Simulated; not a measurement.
# F6FeNb, r2SCAN: a self-consistent calculation at fixed positions

Program: an electronic-structure code (development build), plane waves with its own PAW datasets. The cell is strained, with displaced atoms. It was generated, and needn't be a real material.

## Input

Lengths are in Å, energies in eV and positions fractional. Keys for the starting density, mixing and convergence are left out.

```yaml
crystal:
  lattice:
    - [5.583304, 0.073969, 0.008223]
    - [-2.727593, 4.730054, 0.071261]
    - [-2.763183, 1.627348, 4.762718]
  atoms:
    - { symbol: F, position: [0.344856, 0.255229, 0.243615] }
    - { symbol: F, position: [0.756193, 0.845694, 0.269146] }
    - { symbol: F, position: [0.164316, 0.666532, 0.242341] }
    - { symbol: F, position: [0.672208, 0.729585, 0.743625] }
    - { symbol: F, position: [0.266059, 0.173493, 0.755676] }
    - { symbol: F, position: [0.839539, 0.343194, 0.725449] }
    - { symbol: Fe, position: [0.017424, 0.990458, 0.009345] }
    - { symbol: Nb, position: [0.510658, 0.505419, 0.487218] }
kpoints:
  mp_grid: { grid: [4, 4, 4], shift: [0.5, 0.5, 0.0] }
magnetization:
  spin_polarized: false
scf:
  occupations: { method: fermi_dirac }
  lower_state_search: "off"
hamiltonian:
  pseudopotentials: { kind: paw }
  xc: r2scan
basis:
  ecutwfc: 500
```

## Result

- Free energy: -13911.2435 eV per cell, -1738.9054 eV per atom (its zero depends on the PAW datasets)
- Energy extrapolated to zero smearing: -13911.1254 eV per cell
- Valence electrons: 71
- k-points at the start of the run: 32
- Spin: not polarised

Electrons near each atom are the smooth valence density's integral over a sphere (radii in Å: F 0.96, Fe 1.40, Nb 1.40). The spheres may overlap, only waves up to 11 Å⁻¹ are summed, and the values aren't ionic charges.

| Atom | Electrons |
|---|---|
| F 1 | 6.74 |
| F 2 | 6.75 |
| F 3 | 6.76 |
| F 4 | 6.74 |
| F 5 | 6.73 |
| F 6 | 6.73 |
| Fe 7 | 15.45 |
| Nb 8 | 11.50 |

Long-wave Fourier components of the smooth valence density, as its integral over the cell times exp(-iG·r), in electrons:

| h k l | d, Å | Re | Im |
|---|---|---|---|
| 0 0 1 | 4.740 | 3.03 | -1.51 |
| 1 0 0 | 4.636 | 3.93 | -0.58 |
| 1 -1 -1 | 4.534 | 3.20 | -1.85 |
| 0 1 0 | 4.475 | 3.12 | 0.83 |
| 0 1 1 | 4.017 | 29.9 | -1.34 |
| 1 0 -1 | 3.986 | 29.2 | -4.11 |
| 1 -1 0 | 3.931 | 29.7 | -3.88 |
| 1 0 1 | 2.897 | 9.30 | -4.12 |
| 1 -1 -2 | 2.868 | 9.87 | -3.23 |
| 0 1 -1 | 2.807 | 9.58 | 1.64 |
| 1 1 0 | 2.793 | 4.01 | -0.13 |
| 2 -1 -1 | 2.791 | 5.08 | -3.76 |
| 1 -2 -1 | 2.729 | 2.13 | 0.53 |
| 0 1 2 | 2.477 | 4.22 | 0.77 |

This state isn't known to be the ground state.
